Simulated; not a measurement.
# BaTiO3, PBE0: a self-consistent calculation at fixed positions

Program: an electronic-structure code (development build), plane waves with its own PAW datasets. The cell matches entry 2100858 of the Crystallography Open Database, at 1.037 times its volume per atom.

## Input

Lengths are in Å, energies in eV and positions fractional. Keys for the starting density, mixing and convergence are left out.

```yaml
crystal:
  lattice:
    - [4.04807554, 0.0, 0.0]
    - [0.0, 4.04807554, 0.0]
    - [0.0, 0.0, 4.06649521]
  atoms:
    - { symbol: Ba, position: [0.0, 0.0, 0.0] }
    - { symbol: Ti, position: [0.5, 0.5, 0.482] }
    - { symbol: O, position: [0.5, 0.5, 0.016] }
    - { symbol: O, position: [0.5, 0.0, 0.515] }
    - { symbol: O, position: [0.0, 0.5, 0.515] }
kpoints:
  mp_grid: { grid: [2, 2, 2], shift: [0, 0, 0] }
magnetization:
  spin_polarized: true
scf:
  occupations: { method: methfessel_paxton, width: 0.0217 }
hamiltonian:
  pseudopotentials: { kind: paw }
  xc: pbe0
basis:
  ecutwfc: 420
```

## Result

The hybrid ran on the mesh above. Its free energy and density were then corrected to a 5×5×5 mesh, by adding the change that a PBE run showed between the two meshes.

- Free energy: -10162.9032 eV per cell, -2032.5806 eV per atom (its zero depends on the PAW datasets)
- Valence electrons: 40
- k-points at the start of the run: 6
- Spin: collinear, with every site's spin moment under 0.01 μB

Electrons near each atom are the smooth valence density's integral over a sphere (radii in Å: Ba 1.40, Ti 1.40, O 0.95). The spheres may overlap, only waves up to 11 Å⁻¹ are summed, and the values aren't ionic charges.

| Atom | Electrons |
|---|---|
| Ba 1 | 7.40 |
| Ti 2 | 11.46 |
| O 3 | 5.73 |
| O 4 | 5.72 |
| O 5 | 5.72 |

Long-wave Fourier components of the smooth valence density, as its integral over the cell times exp(-iG·r), in electrons:

| h k l | d, Å | Re | Im |
|---|---|---|---|
| 0 0 1 | 4.066 | -8.43 | -0.54 |
| 0 1 0 | 4.048 | -8.48 | 0.00 |
| 1 0 0 | 4.048 | -8.48 | 0.00 |
| 0 1 1 | 2.869 | 5.52 | 1.24 |
| 0 1 -1 | 2.869 | 5.52 | -1.24 |
| 1 0 1 | 2.869 | 5.52 | 1.24 |
| 1 0 -1 | 2.869 | 5.52 | -1.24 |
| 1 1 0 | 2.862 | 5.50 | 0.00 |
| 1 -1 0 | 2.862 | 5.50 | 0.00 |
| 1 1 1 | 2.341 | 7.29 | -1.73 |
| 1 1 -1 | 2.341 | 7.29 | 1.73 |
| 1 -1 1 | 2.341 | 7.29 | -1.73 |
| 1 -1 -1 | 2.341 | 7.29 | 1.73 |
| 0 0 2 | 2.033 | 14.9 | -0.74 |

This state isn't known to be the ground state. A hybrid can settle in a wrong state on a partly filled d or f shell, so these values are doubtful.
